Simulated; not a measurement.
# Co4Ga12, PBE: a self-consistent calculation at fixed positions

Program: an electronic-structure code (development build), plane waves with its own PAW datasets. The cell is strained, with displaced atoms. It was generated, and needn't be a real material.

## Input

Lengths are in Å, energies in eV and positions fractional. Keys for the starting density, mixing and convergence are left out.

```yaml
crystal:
  lattice:
    - [6.247877, -0.054543, -0.006872]
    - [-0.054543, 6.148409, 0.127161]
    - [-0.006872, 0.127161, 6.374124]
  atoms:
    - { symbol: Co, position: [0.355263, 0.163066, 0.243644] }
    - { symbol: Co, position: [0.107706, 0.629912, 0.787399] }
    - { symbol: Co, position: [0.65849, 0.847961, 0.250084] }
    - { symbol: Co, position: [0.836047, 0.352085, 0.735315] }
    - { symbol: Ga, position: [0.999859, 0.975707, 0.290397] }
    - { symbol: Ga, position: [0.002625, 0.984215, 0.733826] }
    - { symbol: Ga, position: [0.446923, 0.48553, 0.782261] }
    - { symbol: Ga, position: [0.548772, 0.49384, 0.21783] }
    - { symbol: Ga, position: [0.175766, 0.379342, 0.999346] }
    - { symbol: Ga, position: [0.308972, 0.814725, 0.979822] }
    - { symbol: Ga, position: [0.886976, 0.644125, 0.983735] }
    - { symbol: Ga, position: [0.653915, 0.172914, 0.017961] }
    - { symbol: Ga, position: [0.353873, 0.853531, 0.503575] }
    - { symbol: Ga, position: [0.14906, 0.383549, 0.532825] }
    - { symbol: Ga, position: [0.700606, 0.170524, 0.520051] }
    - { symbol: Ga, position: [0.818995, 0.66376, 0.518021] }
kpoints:
  mp_grid: { grid: [3, 3, 3], shift: [0.0, 0.5, 0.0] }
magnetization:
  spin_polarized: false
scf:
  occupations: { method: fermi_dirac }
  lower_state_search: "off"
hamiltonian:
  pseudopotentials: { kind: paw }
  xc: pbe
basis:
  ecutwfc: 420
```

## Result

- Free energy: -65898.0156 eV per cell, -4118.6260 eV per atom (its zero depends on the PAW datasets)
- Energy extrapolated to zero smearing: -65897.9194 eV per cell
- Valence electrons: 224
- k-points at the start of the run: 14
- Spin: not polarised

Electrons near each atom are the smooth valence density's integral over a sphere (radii in Å: Co 1.39, Ga 1.40). The spheres may overlap, only waves up to 11 Å⁻¹ are summed, and the values aren't ionic charges.

| Atom | Electrons |
|---|---|
| Co 1 | 16.91 |
| Co 2 | 18.42 |
| Co 3 | 17.07 |
| Co 4 | 17.54 |
| Ga 5 | 12.20 |
| Ga 6 | 12.24 |
| Ga 7 | 12.38 |
| Ga 8 | 12.27 |
| Ga 9 | 12.69 |
| Ga 10 | 12.30 |
| Ga 11 | 13.01 |
| Ga 12 | 12.23 |
| Ga 13 | 12.02 |
| Ga 14 | 12.23 |
| Ga 15 | 12.50 |
| Ga 16 | 12.37 |

Long-wave Fourier components of the smooth valence density, as its integral over the cell times exp(-iG·r), in electrons:

| h k l | d, Å | Re | Im |
|---|---|---|---|
| 0 0 1 | 6.370 | 3.65 | 6.73 |
| 1 0 0 | 6.247 | 7.79 | 2.92 |
| 0 1 0 | 6.144 | -10.8 | 2.43 |
| 0 1 1 | 4.515 | -12.7 | -34.4 |
| 1 0 -1 | 4.464 | -9.29 | -49.1 |
| 1 0 1 | 4.457 | 0.93 | 28.1 |
| 1 -1 0 | 4.419 | -8.71 | -5.81 |
| 1 1 0 | 4.343 | -2.41 | 13.6 |
| 0 1 -1 | 4.335 | -12.8 | 38.7 |
| 1 -1 -1 | 3.684 | -1.45 | 31.7 |
| 1 1 1 | 3.635 | -2.35 | 41.8 |
| 1 -1 1 | 3.581 | -7.76 | -42.9 |
| 1 1 -1 | 3.543 | 5.23 | -15.5 |
| 0 0 2 | 3.185 | -12.2 | -1.16 |

This state isn't known to be the ground state.
